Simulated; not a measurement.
# Br6Ir2, a composed functional: a self-consistent calculation at fixed positions

Program: an electronic-structure code (development build), plane waves with its own PAW datasets. The cell matches entry 1527188 of the Crystallography Open Database, at 1.040 times its volume per atom.

## Input

Lengths are in Å, energies in eV and positions fractional. Keys for the starting density, mixing and convergence are left out.

```yaml
crystal:
  lattice:
    - [6.383253, 0.0, 0.0]
    - [3.191626, -5.562549, 0.0]
    - [2.059551, 0.0, -6.084668]
  atoms:
    - { symbol: Br, position: [0.419, 0.656, 0.228] }
    - { symbol: Br, position: [0.925, 0.656, 0.772] }
    - { symbol: Br, position: [0.581, 0.344, 0.772] }
    - { symbol: Br, position: [0.075, 0.344, 0.228] }
    - { symbol: Ir, position: [0.167, 0.666, 0.0] }
    - { symbol: Ir, position: [0.833, 0.334, 0.0] }
    - { symbol: Br, position: [0.233, 0.0, 0.774] }
    - { symbol: Br, position: [0.767, 0.0, 0.226] }
kpoints:
  mp_grid: { grid: [2, 2, 2], shift: [0, 0, 0] }
magnetization:
  spin_polarized: false
scf:
  occupations: { method: gaussian, width: 0.0396 }
hamiltonian:
  pseudopotentials: { kind: paw }
  xc:
    exchange: pbe
    correlation: pbe
    exx: { coeff: 0.437, omega: 0.157 }
basis:
  ecutwfc: 420
```

## Result

The hybrid ran on the mesh above. Its free energy and density were then corrected to a 4×3×3 mesh, by adding the change that a PBE run showed between the two meshes.

- Free energy: -40599.6384 eV per cell, -5074.9548 eV per atom (its zero depends on the PAW datasets)
- Valence electrons: 76
- k-points at the start of the run: 6
- Spin: not polarised

Electrons near each atom are the smooth valence density's integral over a sphere (radii in Å: Br 1.40, Ir 1.40). The spheres may overlap, only waves up to 11 Å⁻¹ are summed, and the values aren't ionic charges.

| Atom | Electrons |
|---|---|
| Br 1 | 6.18 |
| Br 2 | 6.18 |
| Br 3 | 6.18 |
| Br 4 | 6.18 |
| Ir 5 | 15.91 |
| Ir 6 | 15.91 |
| Br 7 | 6.15 |
| Br 8 | 6.15 |

Long-wave Fourier components of the smooth valence density, as its integral over the cell times exp(-iG·r), in electrons:

| h k l | d, Å | Re | Im |
|---|---|---|---|
| 0 0 1 | 6.085 | 34.1 | 0.00 |
| 0 1 0 | 5.562 | -15.5 | 0.00 |
| 1 1 0 | 5.312 | 15.2 | 0.00 |
| 1 0 0 | 5.312 | 15.2 | 0.00 |
| 1 1 1 | 4.713 | 13.9 | 0.00 |
| 1 0 1 | 4.713 | 13.9 | 0.00 |
| 0 1 1 | 4.106 | -12.5 | 0.00 |
| 0 1 -1 | 4.106 | -12.5 | 0.00 |
| 1 0 -1 | 3.538 | 11.0 | 0.00 |
| 1 1 -1 | 3.538 | 11.0 | 0.00 |
| 1 2 0 | 3.161 | -20.4 | 0.00 |
| 1 -1 0 | 3.161 | -20.4 | 0.00 |
| 2 1 1 | 3.138 | 18.9 | 0.00 |
| 0 0 2 | 3.042 | 3.55 | 0.00 |

This state isn't known to be the ground state.
